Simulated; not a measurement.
# Ge, a composed functional: a self-consistent calculation at fixed positions

Program: an electronic-structure code (development build), plane waves with its own PAW datasets. The system is an isolated atom, molecule or cluster in a periodic box.

## Input

Lengths are in Å, energies in eV and positions fractional. Keys for the starting density, mixing and convergence are left out.

```yaml
crystal:
  lattice:
    - [11.042441, 0.0, 0.0]
    - [0.0, 9.82465, 0.0]
    - [0.0, 0.0, 11.560112]
  atoms:
    - { symbol: Ge, position: [0.486627, 0.120322, 0.789009] }
kpoints:
  mp_grid: { grid: [1, 1, 1], shift: [0.0, 0.0, 0.0] }
magnetization:
  spin_polarized: false
scf:
  occupations: { method: cold, width: 0.0109 }
  lower_state_search: "off"
hamiltonian:
  pseudopotentials: { kind: paw }
  xc: { exchange: { slater: 0.34, rpbe: 0.66 }, correlation: pbe }
basis:
  ecutwfc: 420
```

## Result

- Free energy: -4254.8432 eV per cell, -4254.8432 eV per atom (its zero depends on the PAW datasets)
- Energy extrapolated to zero smearing: -4254.8396 eV per cell
- Valence electrons: 14
- k-points at the start of the run: 1
- Spin: not polarised

Electrons near each atom are the smooth valence density's integral over a sphere (radii in Å: Ge 1.40). The spheres may overlap, only waves up to 11 Å⁻¹ are summed, and the values aren't ionic charges.

| Atom | Electrons |
|---|---|
| Ge 1 | 12.31 |

Long-wave Fourier components of the smooth valence density, as its integral over the cell times exp(-iG·r), in electrons:

| h k l | d, Å | Re | Im |
|---|---|---|---|
| 0 0 1 | 11.560 | 3.28 | 13.1 |
| 1 0 0 | 11.042 | -13.4 | -1.13 |
| 0 1 0 | 9.825 | 9.70 | -9.14 |
| 1 0 1 | 7.985 | -2.09 | -12.8 |
| 1 0 -1 | 7.985 | -4.21 | 12.3 |
| 0 1 1 | 7.486 | 10.9 | 6.96 |
| 0 1 -1 | 7.486 | -6.31 | -11.2 |
| 1 1 0 | 7.340 | -10.1 | 8.00 |
| 1 -1 0 | 7.340 | -8.58 | -9.58 |
| 1 1 1 | 6.197 | -9.90 | -7.58 |
| 1 1 -1 | 6.197 | 5.16 | 11.3 |
| 1 -1 1 | 6.197 | 6.99 | -10.3 |
| 1 -1 -1 | 6.197 | -11.0 | 5.82 |
| 0 0 2 | 5.780 | -10.8 | 5.78 |

This state isn't known to be the ground state.
